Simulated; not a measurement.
# Pd2InMg, a composed functional: a self-consistent calculation at fixed positions

Program: an electronic-structure code (development build), plane waves with its own PAW datasets. The cell is a known structure type with other elements put in, then strained and with its atoms displaced. It was generated, and needn't be a real material.

## Input

Lengths are in Å, energies in eV and positions fractional. Keys for the starting density, mixing and convergence are left out.

```yaml
crystal:
  lattice:
    - [-0.00046, 3.238999, 3.230741]
    - [3.236822, -0.001314, 3.231596]
    - [3.23696, 3.239991, -0.001452]
  atoms:
    - { symbol: Pd, position: [0.226714, 0.224088, 0.271896] }
    - { symbol: Pd, position: [0.685516, 0.78882, 0.749709] }
    - { symbol: In, position: [0.001217, 0.020393, 0.96973] }
    - { symbol: Mg, position: [0.489685, 0.545538, 0.505075] }
kpoints:
  mp_grid: { grid: [5, 5, 5], shift: [0.5, 0.5, 0.0] }
magnetization:
  spin_polarized: false
scf:
  occupations: { method: fermi_dirac }
  lower_state_search: "off"
hamiltonian:
  pseudopotentials: { kind: paw }
  xc: { exchange: { rpbe: 0.39, slater: 0.61 }, correlation: vwn5 }
basis:
  ecutwfc: 420
```

## Result

- Free energy: -21292.6557 eV per cell, -5323.1639 eV per atom (its zero depends on the PAW datasets)
- Energy extrapolated to zero smearing: -21292.6303 eV per cell
- Valence electrons: 59
- k-points at the start of the run: 63
- Spin: not polarised

Electrons near each atom are the smooth valence density's integral over a sphere (radii in Å: Pd 1.40, In 1.40, Mg 1.40). The spheres may overlap, only waves up to 11 Å⁻¹ are summed, and the values aren't ionic charges.

| Atom | Electrons |
|---|---|
| Pd 1 | 17.38 |
| Pd 2 | 17.39 |
| In 3 | 11.67 |
| Mg 4 | 9.14 |

Long-wave Fourier components of the smooth valence density, as its integral over the cell times exp(-iG·r), in electrons:

| h k l | d, Å | Re | Im |
|---|---|---|---|
| 0 0 1 | 3.738 | -0.89 | 2.07 |
| 0 1 0 | 3.738 | 6.90 | 0.85 |
| 1 0 0 | 3.736 | -2.21 | -1.52 |
| 1 1 1 | 3.736 | 1.29 | 2.44 |
| 1 0 1 | 3.240 | -8.48 | -3.32 |
| 0 1 1 | 3.237 | -9.38 | 0.85 |
| 1 1 0 | 3.232 | -8.83 | -8.53 |
| 1 -1 0 | 2.290 | 27.4 | 8.05 |
| 1 1 2 | 2.290 | 29.1 | 1.39 |
| 0 1 -1 | 2.289 | 28.5 | -2.86 |
| 2 1 1 | 2.287 | 27.7 | 6.66 |
| 1 0 -1 | 2.287 | 28.4 | 5.48 |
| 1 2 1 | 2.287 | 28.2 | -1.39 |
| 1 -1 1 | 1.954 | -6.44 | -1.74 |

This state isn't known to be the ground state.
